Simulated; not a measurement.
# Co3Si4Gd, r2SCAN: a self-consistent calculation at fixed positions

Program: an electronic-structure code (development build), plane waves with its own PAW datasets. The system is an isolated atom, molecule or cluster in a periodic box.

## Input

Lengths are in Å, energies in eV and positions fractional. Keys for the starting density, mixing and convergence are left out.

```yaml
crystal:
  lattice:
    - [12.064793, 0.0, 0.0]
    - [0.0, 12.701223, 0.0]
    - [0.0, 0.0, 10.62708]
  atoms:
    - { symbol: Co, position: [0.350973757, 0.622234424, 0.544422704] }
    - { symbol: Si, position: [0.495014264, 0.713709614, 0.509364359] }
    - { symbol: Si, position: [0.301392475, 0.546368548, 0.342167181] }
    - { symbol: Co, position: [0.540553394, 0.367153698, 0.647449722] }
    - { symbol: Si, position: [0.698607525, 0.467496138, 0.594951305] }
    - { symbol: Gd, position: [0.532289622, 0.510010481, 0.413069971] }
    - { symbol: Co, position: [0.578640221, 0.606802174, 0.657832819] }
    - { symbol: Si, position: [0.495515361, 0.286290386, 0.435497091] }
kpoints:
  mp_grid: { grid: [1, 1, 1], shift: [0.0, 0.0, 0.0] }
magnetization:
  spin_polarized: false
scf:
  occupations: { method: fermi_dirac }
  lower_state_search: standard
hamiltonian:
  pseudopotentials: { kind: paw }
  xc: r2scan
basis:
  ecutwfc: 500
```

## Result

- Free energy: -27271.6281 eV per cell, -3408.9535 eV per atom (its zero depends on the PAW datasets)
- Energy extrapolated to zero smearing: -27271.3039 eV per cell
- Valence electrons: 85
- k-points at the start of the run: 1
- Spin: not polarised

Electrons near each atom are the smooth valence density's integral over a sphere (radii in Å: Co 1.39, Si 1.40, Gd 1.40). The spheres may overlap, only waves up to 11 Å⁻¹ are summed, and the values aren't ionic charges.

| Atom | Electrons |
|---|---|
| Co 1 | 16.44 |
| Si 2 | 3.31 |
| Si 3 | 2.82 |
| Co 4 | 16.18 |
| Si 5 | 3.04 |
| Gd 6 | 15.91 |
| Co 7 | 16.33 |
| Si 8 | 2.79 |

Long-wave Fourier components of the smooth valence density, as its integral over the cell times exp(-iG·r), in electrons:

| h k l | d, Å | Re | Im |
|---|---|---|---|
| 0 1 0 | 12.701 | -62.3 | 11.0 |
| 1 0 0 | 12.065 | -67.1 | 1.86 |
| 0 0 1 | 10.627 | -61.5 | 20.6 |
| 1 1 0 | 8.747 | 57.4 | -7.72 |
| 1 -1 0 | 8.747 | 39.8 | 2.42 |
| 0 1 1 | 8.150 | 43.1 | -23.3 |
| 0 1 -1 | 8.150 | 46.4 | 2.79 |
| 1 0 1 | 7.975 | 39.1 | -15.1 |
| 1 0 -1 | 7.975 | 57.2 | 19.7 |
| 1 1 1 | 6.754 | -35.6 | 16.4 |
| 1 1 -1 | 6.754 | -50.8 | -6.64 |
| 1 -1 1 | 6.754 | -19.6 | 4.52 |
| 1 -1 -1 | 6.754 | -32.6 | -16.0 |
| 0 2 0 | 6.351 | 17.9 | -17.7 |

This state isn't known to be the ground state.
